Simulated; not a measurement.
# Ni2F6, r2SCAN: a self-consistent calculation at fixed positions

Program: an electronic-structure code (development build), plane waves with its own PAW datasets. The cell is a known structure type with other elements put in, at an estimated volume. It was generated, and needn't be a real material.

## Input

Lengths are in Å, energies in eV and positions fractional. Keys for the starting density, mixing and convergence are left out.

```yaml
crystal:
  lattice:
    - [0.0, 3.70405347, 3.70405347]
    - [3.70405347, 0.0, 3.70405347]
    - [3.70405347, 3.70405347, 0.0]
  atoms:
    - { symbol: Ni, position: [0.0, 0.0, 0.0], spin: 3.0 }
    - { symbol: Ni, position: [0.5, 0.5, 0.5], spin: 3.0 }
    - { symbol: F, position: [0.75, 0.25, 0.25] }
    - { symbol: F, position: [0.25, 0.75, 0.75] }
    - { symbol: F, position: [0.25, 0.75, 0.25] }
    - { symbol: F, position: [0.75, 0.25, 0.75] }
    - { symbol: F, position: [0.25, 0.25, 0.75] }
    - { symbol: F, position: [0.75, 0.75, 0.25] }
kpoints:
  mp_grid: { grid: [4, 4, 4], shift: [0.0, 0.0, 0.0] }
magnetization:
  spin_polarized: true
scf:
  occupations: { method: fermi_dirac, width: 0.0199 }
hamiltonian:
  pseudopotentials: { kind: paw }
  xc: r2scan
basis:
  ecutwfc: 500
```

## Result

- Free energy: -16546.5417 eV per cell, -2068.3177 eV per atom (its zero depends on the PAW datasets)
- Energy extrapolated to zero smearing: -16546.5384 eV per cell
- Valence electrons: 78
- k-points at the start of the run: 8
- Spin: collinear
- Total spin moment of the cell: about 2.0 μB

Electrons near each atom are the smooth valence density's integral over a sphere (radii in Å: Ni 1.38, F 0.96). The spheres may overlap, only waves up to 11 Å⁻¹ are summed, and the values aren't ionic charges. The spin moments are the program's own, from other spheres that don't overlap.

| Atom | Electrons | Spin moment, μB |
|---|---|---|
| Ni 1 | 18.69 | 1.02 |
| Ni 2 | 18.69 | 1.02 |
| F 3 | 6.75 | -0.03 |
| F 4 | 6.75 | -0.03 |
| F 5 | 6.75 | -0.03 |
| F 6 | 6.75 | -0.03 |
| F 7 | 6.75 | -0.03 |
| F 8 | 6.75 | -0.03 |

Long-wave Fourier components of the smooth valence density, as the integral over the cell of the density times exp(-iG·r), in electrons:

| h k l | d, Å | Re | Im |
|---|---|---|---|
| 0 1 1 | 3.704 | 40.6 | 0.00 |
| 1 0 1 | 3.704 | 40.6 | 0.00 |
| 1 1 0 | 3.704 | 40.6 | 0.00 |
| 1 2 1 | 2.619 | 14.7 | 0.00 |
| 2 1 1 | 2.619 | 14.7 | 0.00 |
| 0 1 -1 | 2.619 | 14.7 | 0.00 |
| 1 0 -1 | 2.619 | 14.7 | 0.00 |
| 1 1 2 | 2.619 | 14.7 | 0.00 |
| 1 -1 0 | 2.619 | 14.7 | 0.00 |
| 0 0 2 | 2.139 | -3.66 | 0.00 |
| 0 2 0 | 2.139 | -3.66 | 0.00 |
| 2 0 0 | 2.139 | -3.66 | 0.00 |
| 2 2 2 | 2.139 | -3.66 | 0.00 |
| 0 2 2 | 1.852 | 41.4 | 0.00 |

This state isn't known to be the ground state.
